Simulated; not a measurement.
# Sb2Au2Li2, a composed functional: a self-consistent calculation at fixed positions

Program: an electronic-structure code (development build), plane waves with its own PAW datasets. The cell is a known structure type with other elements put in, then strained and with its atoms displaced. It was generated, and needn't be a real material.

## Input

Lengths are in Å, energies in eV and positions fractional. Keys for the starting density, mixing and convergence are left out.

```yaml
crystal:
  lattice:
    - [2.133634, 3.661397, -0.003176]
    - [-2.178655, 3.68739, 0.027496]
    - [-0.055747, 0.02552, 7.939283]
  atoms:
    - { symbol: Sb, position: [0.343941, 0.264088, 0.255899] }
    - { symbol: Sb, position: [0.671921, 0.626285, 0.78124] }
    - { symbol: Au, position: [0.320389, 0.367926, 0.708332] }
    - { symbol: Au, position: [0.629107, 0.704763, 0.240086] }
    - { symbol: Li, position: [0.93793, 0.064434, 0.002966] }
    - { symbol: Li, position: [0.011615, 0.046846, 0.470397] }
kpoints:
  mp_grid: { grid: [3, 3, 1], shift: [0, 0, 0] }
magnetization:
  spin_polarized: false
scf:
  occupations: { method: fermi_dirac }
hamiltonian:
  pseudopotentials: { kind: paw }
  xc: { preset: r2scan0, exx: 0.393 }
basis:
  ecutwfc: 500
```

## Result

The hybrid ran on the mesh above. Its free energy and density were then corrected to a 5×5×3 mesh, by adding the change that an r2SCAN run showed between the two meshes.

- Free energy: -39724.6179 eV per cell, -6620.7696 eV per atom (its zero depends on the PAW datasets)
- Valence electrons: 74
- k-points at the start of the run: 5
- Spin: not polarised

Electrons near each atom are the smooth valence density's integral over a sphere (radii in Å: Sb 1.40, Au 1.40, Li 1.40). The spheres may overlap, only waves up to 11 Å⁻¹ are summed, and the values aren't ionic charges.

| Atom | Electrons |
|---|---|
| Sb 1 | 13.81 |
| Sb 2 | 13.41 |
| Au 3 | 18.20 |
| Au 4 | 18.44 |
| Li 5 | 2.53 |
| Li 6 | 2.57 |

Long-wave Fourier components of the smooth valence density, as its integral over the cell times exp(-iG·r), in electrons:

| h k l | d, Å | Re | Im |
|---|---|---|---|
| 0 0 1 | 7.939 | -1.28 | -1.35 |
| 0 0 2 | 3.969 | -43.2 | -3.29 |
| 0 1 0 | 3.739 | -17.6 | -1.25 |
| 1 0 0 | 3.699 | -22.1 | -1.33 |
| 1 1 0 | 3.674 | -19.3 | -3.27 |
| 0 1 1 | 3.403 | 5.75 | -6.35 |
| 1 0 -1 | 3.365 | -4.07 | 2.37 |
| 0 1 -1 | 3.362 | -4.28 | 15.8 |
| 1 1 1 | 3.342 | -6.91 | 1.00 |
| 1 0 1 | 3.342 | 4.12 | 10.5 |
| 1 1 -1 | 3.326 | 8.23 | -11.2 |
| 0 1 2 | 2.743 | 14.2 | 0.47 |
| 1 0 -2 | 2.718 | 28.4 | -0.55 |
| 1 1 2 | 2.705 | 27.0 | 3.68 |

This state isn't known to be the ground state.
